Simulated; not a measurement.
# H2Se, r2SCAN: a self-consistent calculation at fixed positions

Program: an electronic-structure code (development build), plane waves with its own PAW datasets. The cell is a known structure type with other elements put in, then strained and with its atoms displaced. It was generated, and needn't be a real material.

## Input

Lengths are in Å, energies in eV and positions fractional. Keys for the starting density, mixing and convergence are left out.

```yaml
crystal:
  lattice:
    - [0.012763, 2.941747, 2.965817]
    - [2.886583, 0.012284, 2.966296]
    - [2.868102, 2.923746, 0.030765]
  atoms:
    - { symbol: H, position: [0.246031, 0.25497, 0.207035] }
    - { symbol: H, position: [0.690365, 0.791239, 0.764826] }
    - { symbol: Se, position: [0.041141, 0.019383, 0.010691] }
kpoints:
  mp_grid: { grid: [5, 5, 5], shift: [0.5, 0.0, 0.0] }
magnetization:
  spin_polarized: false
scf:
  occupations: { method: cold, width: 0.0369 }
  lower_state_search: "off"
hamiltonian:
  pseudopotentials: { kind: paw }
  xc: r2scan
basis:
  ecutwfc: 500
```

## Result

- Free energy: -5506.6570 eV per cell, -1835.5523 eV per atom (its zero depends on the PAW datasets)
- Energy extrapolated to zero smearing: -5506.6570 eV per cell
- Valence electrons: 18
- k-points at the start of the run: 63
- Spin: not polarised

Electrons near each atom are the smooth valence density's integral over a sphere (radii in Å: H 0.66, Se 1.40). The spheres may overlap, only waves up to 11 Å⁻¹ are summed, and the values aren't ionic charges.

| Atom | Electrons |
|---|---|
| H 1 | 0.42 |
| H 2 | 0.42 |
| Se 3 | 14.59 |

Long-wave Fourier components of the smooth valence density, as the integral over the cell of the density times exp(-iG·r), in electrons:

| h k l | d, Å | Re | Im |
|---|---|---|---|
| 1 1 1 | 3.388 | 10.3 | -5.09 |
| 0 1 0 | 3.369 | 11.6 | -1.42 |
| 1 0 0 | 3.368 | 11.0 | -3.04 |
| 0 0 1 | 3.341 | 11.7 | -0.75 |
| 1 1 0 | 2.950 | 8.81 | -4.11 |
| 1 0 1 | 2.926 | 8.99 | -3.79 |
| 0 1 1 | 2.871 | 9.34 | -1.94 |
| 2 1 1 | 2.089 | 6.81 | -4.94 |
| 1 2 1 | 2.069 | 7.41 | -4.25 |
| 0 1 -1 | 2.067 | 8.52 | -0.60 |
| 1 -1 0 | 2.051 | 8.44 | -0.81 |
| 1 1 2 | 2.047 | 7.50 | -3.69 |
| 1 0 -1 | 2.047 | 8.38 | -1.39 |
| 2 2 1 | 1.783 | 4.78 | -5.04 |

This state isn't known to be the ground state.
